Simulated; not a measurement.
# B7P8, PBE: a self-consistent calculation at fixed positions

Program: an electronic-structure code (development build), plane waves with its own PAW datasets. The cell is a crystal's, with a point defect. It was generated, and needn't be a real material.

## Input

Lengths are in Å, energies in eV and positions fractional. Keys for the starting density, mixing and convergence are left out.

```yaml
crystal:
  lattice:
    - [0.0, 4.56511953, 4.56511953]
    - [4.56511953, 0.0, 4.56511953]
    - [4.56511953, 4.56511953, 0.0]
  atoms:
    - { symbol: B, position: [0.0, 0.0, 0.5] }
    - { symbol: B, position: [0.0, 0.5, 0.0] }
    - { symbol: B, position: [0.0, 0.5, 0.5] }
    - { symbol: B, position: [0.5, 0.0, 0.0] }
    - { symbol: B, position: [0.5, 0.0, 0.5] }
    - { symbol: B, position: [0.5, 0.5, 0.0] }
    - { symbol: B, position: [0.5, 0.5, 0.5] }
    - { symbol: P, position: [0.132941945, 0.132941945, 0.132941945], spin: 0.5 }
    - { symbol: P, position: [0.132941945, 0.132941945, 0.601174164], spin: 0.5 }
    - { symbol: P, position: [0.132941945, 0.601174164, 0.132941945], spin: 0.5 }
    - { symbol: P, position: [0.125, 0.625, 0.625] }
    - { symbol: P, position: [0.601174164, 0.132941945, 0.132941945], spin: 0.5 }
    - { symbol: P, position: [0.625, 0.125, 0.625] }
    - { symbol: P, position: [0.625, 0.625, 0.125] }
    - { symbol: P, position: [0.625, 0.625, 0.625] }
kpoints:
  mp_grid: { grid: [4, 4, 4], shift: [0.0, 0.0, 0.0] }
magnetization:
  spin_polarized: true
scf:
  occupations: { method: fermi_dirac }
hamiltonian:
  pseudopotentials: { kind: paw }
  xc: pbe
basis:
  ecutwfc: 420
total_charge: -1
```

## Result

- Free energy: -7130.7916 eV per cell, -475.3861 eV per atom (its zero depends on the PAW datasets)
- Energy extrapolated to zero smearing: -7130.7398 eV per cell
- Valence electrons: 62
- k-points at the start of the run: 8
- Spin: collinear, with every site's spin moment under 0.01 μB

Electrons near each atom are the smooth valence density's integral over a sphere (radii in Å: B 1.15, P 1.39). The spheres may overlap, only waves up to 11 Å⁻¹ are summed, and the values aren't ionic charges.

| Atom | Electrons |
|---|---|
| B 1 | 3.33 |
| B 2 | 3.33 |
| B 3 | 3.33 |
| B 4 | 3.33 |
| B 5 | 3.33 |
| B 6 | 3.33 |
| B 7 | 3.28 |
| P 8 | 5.05 |
| P 9 | 5.05 |
| P 10 | 5.05 |
| P 11 | 5.19 |
| P 12 | 5.05 |
| P 13 | 5.19 |
| P 14 | 5.19 |
| P 15 | 5.19 |

Long-wave Fourier components of the smooth valence density, as its integral over the cell times exp(-iG·r), in electrons:

| h k l | d, Å | Re | Im |
|---|---|---|---|
| 0 0 1 | 5.271 | -2.85 | -0.86 |
| 0 1 0 | 5.271 | -2.85 | -0.86 |
| 1 0 0 | 5.271 | -2.85 | -0.86 |
| 1 1 1 | 5.271 | -2.85 | 0.86 |
| 0 1 1 | 4.565 | -3.32 | 0.00 |
| 1 0 1 | 4.565 | -3.32 | 0.00 |
| 1 1 0 | 4.565 | -3.32 | 0.00 |
| 0 1 -1 | 3.228 | -1.37 | 0.00 |
| 1 0 -1 | 3.228 | -1.37 | 0.00 |
| 1 1 2 | 3.228 | -1.37 | 0.00 |
| 1 -1 0 | 3.228 | -1.37 | 0.00 |
| 1 2 1 | 3.228 | -1.37 | 0.00 |
| 2 1 1 | 3.228 | -1.37 | 0.00 |
| 0 1 2 | 2.753 | -1.28 | 0.21 |

This state isn't known to be the ground state.
